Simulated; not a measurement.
# O8Li2Rb4V2, r2SCAN: a self-consistent calculation at fixed positions

Program: an electronic-structure code (development build), plane waves with its own PAW datasets. The cell is a known structure type with other elements put in, at an estimated volume. It was generated, and needn't be a real material.

## Input

Lengths are in Å, energies in eV and positions fractional. Keys for the starting density, mixing and convergence are left out.

```yaml
crystal:
  lattice:
    - [4.336764, 4.01925, 0.0]
    - [4.336764, -4.01925, 0.0]
    - [0.031357, 0.0, -7.812236]
  atoms:
    - { symbol: O, position: [0.0924, 0.0924, 0.8402] }
    - { symbol: O, position: [0.9076, 0.9076, 0.1598] }
    - { symbol: O, position: [0.2781, 0.2781, 0.5289] }
    - { symbol: O, position: [0.7219, 0.7219, 0.4711] }
    - { symbol: O, position: [0.2066, 0.564, 0.8283] }
    - { symbol: O, position: [0.436, 0.7934, 0.1717] }
    - { symbol: O, position: [0.7934, 0.436, 0.1717] }
    - { symbol: O, position: [0.564, 0.2066, 0.8283] }
    - { symbol: Li, position: [0.1751, 0.8249, 0.0] }
    - { symbol: Li, position: [0.8249, 0.1751, 0.0] }
    - { symbol: Rb, position: [0.2178, 0.7822, 0.5] }
    - { symbol: Rb, position: [0.7822, 0.2178, 0.5] }
    - { symbol: V, position: [0.7146, 0.7146, 0.2443] }
    - { symbol: V, position: [0.2854, 0.2854, 0.7557] }
    - { symbol: Rb, position: [0.2966, 0.2966, 0.1782] }
    - { symbol: Rb, position: [0.7034, 0.7034, 0.8218] }
kpoints:
  mp_grid: { grid: [3, 3, 3], shift: [0.5, 0.5, 0.0] }
magnetization:
  spin_polarized: false
scf:
  occupations: { method: fermi_dirac }
  lower_state_search: "off"
hamiltonian:
  pseudopotentials: { kind: paw }
  xc: r2scan
basis:
  ecutwfc: 500
```

## Result

- Free energy: -23922.5254 eV per cell, -1495.1578 eV per atom (its zero depends on the PAW datasets)
- Energy extrapolated to zero smearing: -23922.5254 eV per cell
- Valence electrons: 116
- k-points at the start of the run: 10
- Spin: not polarised

Electrons near each atom are the smooth valence density's integral over a sphere (radii in Å: O 0.95, Li 1.40, Rb 1.40, V 1.40). The spheres may overlap, only waves up to 11 Å⁻¹ are summed, and the values aren't ionic charges.

| Atom | Electrons |
|---|---|
| O 1 | 5.68 |
| O 2 | 5.68 |
| O 3 | 5.66 |
| O 4 | 5.66 |
| O 5 | 5.67 |
| O 6 | 5.67 |
| O 7 | 5.67 |
| O 8 | 5.67 |
| Li 9 | 3.18 |
| Li 10 | 3.18 |
| Rb 11 | 7.49 |
| Rb 12 | 7.49 |
| V 13 | 14.00 |
| V 14 | 14.00 |
| Rb 15 | 7.48 |
| Rb 16 | 7.48 |

Long-wave Fourier components of the smooth valence density, as its integral over the cell times exp(-iG·r), in electrons:

| h k l | d, Å | Re | Im |
|---|---|---|---|
| 0 0 1 | 7.812 | 3.25 | 0.00 |
| 0 1 0 | 5.896 | -3.78 | 0.00 |
| 1 0 0 | 5.896 | -3.78 | 0.00 |
| 0 1 1 | 4.712 | 23.1 | 0.00 |
| 1 0 1 | 4.712 | 23.1 | 0.00 |
| 0 1 -1 | 4.700 | -20.6 | 0.00 |
| 1 0 -1 | 4.700 | -20.6 | 0.00 |
| 1 1 0 | 4.337 | -14.6 | 0.00 |
| 1 -1 0 | 4.019 | 25.5 | 0.00 |
| 0 0 2 | 3.906 | -16.7 | 0.00 |
| 1 1 1 | 3.798 | -11.6 | 0.00 |
| 1 1 -1 | 3.785 | 15.4 | 0.00 |
| 1 -1 1 | 3.574 | 1.64 | 0.00 |
| 1 -1 -1 | 3.574 | 1.64 | 0.00 |

This state isn't known to be the ground state.
